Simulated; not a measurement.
# Tm2Pb6, r2SCAN: a self-consistent calculation at fixed positions

Program: an electronic-structure code (development build), plane waves with its own PAW datasets. The cell is strained, with displaced atoms. It was generated, and needn't be a real material.

## Input

Lengths are in Å, energies in eV and positions fractional. Keys for the starting density, mixing and convergence are left out.

```yaml
crystal:
  lattice:
    - [9.744754, -0.00735, -0.027171]
    - [-0.003675, 4.85697, 0.00223]
    - [-0.013585, 0.00223, 4.833207]
  atoms:
    - { symbol: Tm, position: [0.995822, 0.96718, 0.909202] }
    - { symbol: Tm, position: [0.497355, 0.980165, 0.999606] }
    - { symbol: Pb, position: [0.0357, 0.49119, 0.499855] }
    - { symbol: Pb, position: [0.513382, 0.496693, 0.547796] }
    - { symbol: Pb, position: [0.2309, 0.997495, 0.426994] }
    - { symbol: Pb, position: [0.746869, 0.069011, 0.466963] }
    - { symbol: Pb, position: [0.244997, 0.478033, 0.020764] }
    - { symbol: Pb, position: [0.745907, 0.513367, 0.974053] }
kpoints:
  mp_grid: { grid: [2, 4, 4], shift: [0.5, 0.0, 0.5] }
magnetization:
  spin_polarized: false
scf:
  occupations: { method: fermi_dirac }
  lower_state_search: standard
hamiltonian:
  pseudopotentials: { kind: paw }
  xc: r2scan
basis:
  ecutwfc: 500
```

## Result

- Free energy: -97371.7151 eV per cell, -12171.4644 eV per atom (its zero depends on the PAW datasets)
- Energy extrapolated to zero smearing: -97371.4128 eV per cell
- Valence electrons: 130
- k-points at the start of the run: 16
- Spin: not polarised

Electrons near each atom are the smooth valence density's integral over a sphere (radii in Å: Tm 1.40, Pb 1.40). The spheres may overlap, only waves up to 11 Å⁻¹ are summed, and the values aren't ionic charges.

| Atom | Electrons |
|---|---|
| Tm 1 | 20.85 |
| Tm 2 | 20.82 |
| Pb 3 | 12.14 |
| Pb 4 | 12.10 |
| Pb 5 | 12.13 |
| Pb 6 | 12.08 |
| Pb 7 | 12.10 |
| Pb 8 | 12.08 |

Long-wave Fourier components of the smooth valence density, as its integral over the cell times exp(-iG·r), in electrons:

| h k l | d, Å | Re | Im |
|---|---|---|---|
| 1 0 0 | 9.745 | 1.09 | -1.49 |
| 2 0 0 | 4.872 | 16.3 | -8.99 |
| 0 1 0 | 4.857 | 15.8 | 0.66 |
| 0 0 1 | 4.833 | 15.7 | 7.07 |
| 1 -1 0 | 4.350 | -1.03 | -0.58 |
| 1 1 0 | 4.344 | 2.93 | 1.84 |
| 1 0 -1 | 4.340 | 1.79 | -5.92 |
| 1 0 1 | 4.320 | -9.81 | 7.11 |
| 2 -1 0 | 3.442 | 18.6 | -3.73 |
| 2 0 -1 | 3.441 | 15.2 | -9.30 |
| 2 1 0 | 3.437 | 17.4 | 14.0 |
| 0 1 1 | 3.428 | 12.5 | 9.43 |
| 0 1 -1 | 3.424 | 18.0 | 7.73 |
| 2 0 1 | 3.422 | 13.2 | 24.3 |

This state isn't known to be the ground state.
